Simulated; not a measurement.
# W2Pt4, PBEsol: a self-consistent calculation at fixed positions

Program: an electronic-structure code (development build), plane waves with its own PAW datasets. The cell is a known structure type with other elements put in, at an estimated volume. It was generated, and needn't be a real material.

## Input

Lengths are in Å, energies in eV and positions fractional. Keys for the starting density, mixing and convergence are left out.

```yaml
crystal:
  lattice:
    - [5.616484, 0.0, 0.0]
    - [0.0, 5.616484, 0.0]
    - [0.0, 0.0, 3.201165]
  atoms:
    - { symbol: W, position: [0.0, 0.0, 0.0] }
    - { symbol: W, position: [0.5, 0.5, 0.5] }
    - { symbol: Pt, position: [0.3, 0.3, 0.0] }
    - { symbol: Pt, position: [0.2, 0.8, 0.5] }
    - { symbol: Pt, position: [0.7, 0.7, 0.0] }
    - { symbol: Pt, position: [0.8, 0.2, 0.5] }
kpoints:
  mp_grid: { grid: [3, 3, 6], shift: [0.0, 0.0, 0.5] }
magnetization:
  spin_polarized: false
scf:
  occupations: { method: fermi_dirac }
  lower_state_search: "off"
hamiltonian:
  pseudopotentials: { kind: paw }
  xc: pbesol
basis:
  ecutwfc: 420
```

## Result

- Free energy: -70037.1426 eV per cell, -11672.8571 eV per atom (its zero depends on the PAW datasets)
- Energy extrapolated to zero smearing: -70037.0608 eV per cell
- Valence electrons: 100
- k-points at the start of the run: 9
- Spin: not polarised

Electrons near each atom are the smooth valence density's integral over a sphere (radii in Å: W 1.40, Pt 1.40). The spheres may overlap, only waves up to 11 Å⁻¹ are summed, and the values aren't ionic charges.

| Atom | Electrons |
|---|---|
| W 1 | 13.97 |
| W 2 | 13.97 |
| Pt 3 | 17.63 |
| Pt 4 | 17.63 |
| Pt 5 | 17.63 |
| Pt 6 | 17.63 |

Long-wave Fourier components of the smooth valence density, as its integral over the cell times exp(-iG·r), in electrons:

| h k l | d, Å | Re | Im |
|---|---|---|---|
| 1 1 0 | 3.971 | 23.9 | 0.00 |
| 1 -1 0 | 3.971 | 23.9 | 0.00 |
| 0 2 0 | 2.808 | -19.0 | 0.00 |
| 2 0 0 | 2.808 | -19.0 | 0.00 |
| 0 1 1 | 2.781 | 0.90 | 0.00 |
| 0 1 -1 | 2.781 | 0.90 | 0.00 |
| 1 0 1 | 2.781 | 0.90 | 0.00 |
| 1 0 -1 | 2.781 | 0.90 | 0.00 |
| 1 2 0 | 2.512 | 20.2 | 0.00 |
| 1 -2 0 | 2.512 | -20.2 | 0.00 |
| 2 1 0 | 2.512 | 20.2 | 0.00 |
| 2 -1 0 | 2.512 | -20.2 | 0.00 |
| 1 1 1 | 2.492 | -32.0 | 0.00 |
| 1 1 -1 | 2.492 | -32.0 | 0.00 |

This state isn't known to be the ground state.
